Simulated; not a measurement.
# S4Ba2Ti2, r2SCAN with spin-orbit coupling: a self-consistent calculation at fixed positions

Program: an electronic-structure code (development build), plane waves with its own PAW datasets. The cell is a known structure type with other elements put in, then strained and with its atoms displaced. It was generated, and needn't be a real material.

## Input

Lengths are in Å, energies in eV and positions fractional. Keys for the starting density, mixing and convergence are left out.

```yaml
crystal:
  lattice:
    - [0.011616, -0.153204, 5.828264]
    - [6.725895, 0.109086, 0.013444]
    - [3.451651, 6.210401, -3.061039]
  atoms:
    - { symbol: S, position: [0.822099, 0.121133, 0.182163] }
    - { symbol: S, position: [0.616644, 0.910731, 0.737524] }
    - { symbol: S, position: [0.109278, 0.296566, 0.816968] }
    - { symbol: S, position: [0.3825, 0.725052, 0.235999] }
    - { symbol: Ba, position: [0.308528, 0.747815, 0.545127] }
    - { symbol: Ba, position: [0.780907, 0.294952, 0.459591] }
    - { symbol: Ti, position: [0.040202, 0.98251, 0.025138], spin: 1, spin_axis: [0.54084, 0.29749, -0.78676] }
    - { symbol: Ti, position: [0.479964, 0.05776, 0.985704], spin: 1, spin_axis: [0.54084, 0.29749, -0.78676] }
kpoints:
  mp_grid: { grid: [4, 3, 3], shift: [0.0, 0.0, 0.0] }
magnetization:
  noncollinear: true
  spin_orbit: true
scf:
  occupations: { method: fermi_dirac }
hamiltonian:
  pseudopotentials: { kind: paw_fr }
  xc: r2scan
basis:
  ecutwfc: 500
```

## Result

- Free energy: -20540.0777 eV per cell, -2567.5097 eV per atom (its zero depends on the PAW datasets)
- Energy extrapolated to zero smearing: -20540.0262 eV per cell
- Valence electrons: 68
- k-points at the start of the run: 36
- Spin: spinor wavefunctions
- Total spin moment of the cell: about (1.0, 0.6, -1.5) μB

Electrons near each atom are the smooth valence density's integral over a sphere (radii in Å: S 1.32, Ba 1.40, Ti 1.40). The spheres may overlap, only waves up to 11 Å⁻¹ are summed, and the values aren't ionic charges. The spin moments are the program's own, under a smooth weight round each atom that overlaps its neighbours', so an atom can show some of a neighbour's spin and they needn't add up to the total.

| Atom | Electrons | Spin moment (x, y, z), μB |
|---|---|---|
| S 1 | 5.58 | 0.01, 0.01, -0.01 |
| S 2 | 5.47 | 0.00, 0.00, 0.00 |
| S 3 | 5.77 | 0.02, 0.01, -0.02 |
| S 4 | 5.72 | 0.01, 0.01, -0.02 |
| Ba 5 | 7.60 | 0.01, 0.01, -0.02 |
| Ba 6 | 7.47 | 0.01, 0.00, -0.01 |
| Ti 7 | 11.49 | 0.33, 0.18, -0.47 |
| Ti 8 | 11.34 | 0.31, 0.17, -0.45 |

Long-wave Fourier components of the smooth valence density, as its integral over the cell times exp(-iG·r), in electrons:

| h k l | d, Å | Re | Im |
|---|---|---|---|
| 0 0 1 | 6.071 | 10.6 | -0.44 |
| 0 1 1 | 5.963 | 22.5 | -5.82 |
| 0 1 0 | 5.804 | 23.3 | -2.79 |
| 1 0 -1 | 5.359 | -0.23 | -2.11 |
| 1 0 0 | 5.147 | -2.62 | -2.17 |
| 1 1 0 | 4.413 | 10.2 | -6.71 |
| 1 -1 -1 | 4.390 | 12.4 | -7.55 |
| 1 -1 -2 | 3.663 | -7.08 | -15.3 |
| 1 1 -1 | 3.601 | -7.02 | 17.4 |
| 1 1 1 | 3.539 | -7.44 | -9.90 |
| 0 1 2 | 3.517 | 17.5 | -8.11 |
| 1 -1 0 | 3.461 | -10.5 | 6.91 |
| 0 1 -1 | 3.420 | 16.3 | -4.12 |
| 1 0 -2 | 3.407 | 2.02 | -2.27 |

This state isn't known to be the ground state.
